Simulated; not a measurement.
# CdSi2Sb4, r2SCAN: a self-consistent calculation at fixed positions

Program: an electronic-structure code (development build), plane waves with its own PAW datasets. The cell is a known structure type with other elements put in, at an estimated volume. It was generated, and needn't be a real material.

## Input

Lengths are in Å, energies in eV and positions fractional. Keys for the starting density, mixing and convergence are left out.

```yaml
crystal:
  lattice:
    - [0.0, 5.847403, 0.0]
    - [5.847403, 0.0, 0.0]
    - [2.923701, 2.923701, -5.666981]
  atoms:
    - { symbol: Cd, position: [0.0, 0.0, 0.0] }
    - { symbol: Si, position: [0.75, 0.25, 0.5] }
    - { symbol: Si, position: [0.5, 0.5, 0.0] }
    - { symbol: Sb, position: [0.395, 0.405, 0.73] }
    - { symbol: Sb, position: [0.595, 0.125, 0.27] }
    - { symbol: Sb, position: [0.875, 0.865, 0.73] }
    - { symbol: Sb, position: [0.135, 0.605, 0.27] }
kpoints:
  mp_grid: { grid: [4, 4, 3], shift: [0.5, 0.5, 0.0] }
magnetization:
  spin_polarized: false
scf:
  occupations: { method: cold, width: 0.0301 }
  lower_state_search: "off"
hamiltonian:
  pseudopotentials: { kind: paw }
  xc: r2scan
basis:
  ecutwfc: 500
```

## Result

- Free energy: -35540.5190 eV per cell, -5077.2170 eV per atom (its zero depends on the PAW datasets)
- Energy extrapolated to zero smearing: -35540.5185 eV per cell
- Valence electrons: 88
- k-points at the start of the run: 24
- Spin: not polarised

Electrons near each atom are the smooth valence density's integral over a sphere (radii in Å: Cd 1.40, Si 1.40, Sb 1.40). The spheres may overlap, only waves up to 11 Å⁻¹ are summed, and the values aren't ionic charges.

| Atom | Electrons |
|---|---|
| Cd 1 | 18.98 |
| Si 2 | 3.58 |
| Si 3 | 3.59 |
| Sb 4 | 13.25 |
| Sb 5 | 13.26 |
| Sb 6 | 13.25 |
| Sb 7 | 13.26 |

Long-wave Fourier components of the smooth valence density, as its integral over the cell times exp(-iG·r), in electrons:

| h k l | d, Å | Re | Im |
|---|---|---|---|
| 0 0 1 | 5.667 | 11.3 | 0.00 |
| 0 1 0 | 5.197 | 11.6 | -1.38 |
| 0 1 1 | 5.197 | 11.6 | 1.38 |
| 1 0 0 | 5.197 | 11.6 | 1.37 |
| 1 0 1 | 5.197 | 11.6 | -1.38 |
| 1 1 1 | 4.135 | 16.2 | 0.00 |
| 1 -1 0 | 4.135 | 16.2 | 0.00 |
| 1 1 0 | 3.340 | 17.2 | 37.9 |
| 1 -1 1 | 3.340 | 17.2 | 37.9 |
| 1 -1 -1 | 3.340 | 17.2 | -37.9 |
| 1 1 2 | 3.340 | 17.2 | -37.9 |
| 0 1 -1 | 3.173 | 15.6 | 1.81 |
| 1 0 -1 | 3.173 | 15.6 | -1.81 |
| 0 1 2 | 3.173 | 15.6 | -1.80 |

This state isn't known to be the ground state.
